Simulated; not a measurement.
# B3Pt6Nd3, PBE: a self-consistent calculation at fixed positions

Program: an electronic-structure code (development build), plane waves with its own PAW datasets. The cell is strained, with displaced atoms. It was generated, and needn't be a real material.

## Input

Lengths are in Å, energies in eV and positions fractional. Keys for the starting density, mixing and convergence are left out.

```yaml
crystal:
  lattice:
    - [2.69359, 4.665261, 0.036883]
    - [-2.655353, 4.643184, 0.072562]
    - [-0.051832, 0.091796, 7.785276]
  atoms:
    - { symbol: B, position: [0.510775, 0.493397, 0.497811] }
    - { symbol: B, position: [0.511343, 0.993098, 0.867654] }
    - { symbol: B, position: [0.970254, 0.530634, 0.175157] }
    - { symbol: Pt, position: [0.174324, 0.157786, 0.017799] }
    - { symbol: Pt, position: [0.832037, 0.284526, 0.33389] }
    - { symbol: Pt, position: [0.678926, 0.15832, 0.657966] }
    - { symbol: Pt, position: [0.865612, 0.827682, 0.977517] }
    - { symbol: Pt, position: [0.114031, 0.739278, 0.319679] }
    - { symbol: Pt, position: [0.240706, 0.905788, 0.693593] }
    - { symbol: Nd, position: [0.511232, 0.502803, 0.99762] }
    - { symbol: Nd, position: [0.533033, 0.934502, 0.327718] }
    - { symbol: Nd, position: [0.035286, 0.503043, 0.675233] }
kpoints:
  mp_grid: { grid: [4, 4, 3], shift: [0.5, 0.0, 0.0] }
magnetization:
  spin_polarized: false
scf:
  occupations: { method: cold, width: 0.0337 }
  lower_state_search: "off"
hamiltonian:
  pseudopotentials: { kind: paw }
  xc: pbe
basis:
  ecutwfc: 420
```

## Result

- Free energy: -97601.1561 eV per cell, -8133.4297 eV per atom (its zero depends on the PAW datasets)
- Energy extrapolated to zero smearing: -97601.1540 eV per cell
- Valence electrons: 159
- k-points at the start of the run: 24
- Spin: not polarised

Electrons near each atom are the smooth valence density's integral over a sphere (radii in Å: B 1.15, Pt 1.40, Nd 1.40). The spheres may overlap, only waves up to 11 Å⁻¹ are summed, and the values aren't ionic charges.

| Atom | Electrons |
|---|---|
| B 1 | 3.21 |
| B 2 | 3.62 |
| B 3 | 3.35 |
| Pt 4 | 17.34 |
| Pt 5 | 17.36 |
| Pt 6 | 17.33 |
| Pt 7 | 17.48 |
| Pt 8 | 17.30 |
| Pt 9 | 17.11 |
| Nd 10 | 11.64 |
| Nd 11 | 11.71 |
| Nd 12 | 11.68 |

Long-wave Fourier components of the smooth valence density, as its integral over the cell times exp(-iG·r), in electrons:

| h k l | d, Å | Re | Im |
|---|---|---|---|
| 0 0 1 | 7.783 | 4.00 | 0.41 |
| 1 0 0 | 4.654 | 16.7 | 0.90 |
| 1 1 0 | 4.653 | 11.9 | 3.14 |
| 0 1 0 | 4.620 | 17.5 | 1.67 |
| 1 1 1 | 4.036 | -18.0 | -4.56 |
| 0 1 1 | 4.014 | 4.84 | 11.7 |
| 1 0 1 | 3.995 | 8.44 | -11.6 |
| 1 0 -1 | 3.994 | -2.38 | 1.10 |
| 1 1 -1 | 3.953 | -9.50 | -0.56 |
| 0 1 -1 | 3.933 | -2.20 | -4.24 |
| 0 0 2 | 3.892 | -5.51 | 2.53 |
| 1 1 2 | 3.021 | -8.29 | 3.14 |
| 0 1 2 | 3.011 | -13.8 | -5.35 |
| 1 0 2 | 2.986 | -10.9 | 5.70 |

This state isn't known to be the ground state.
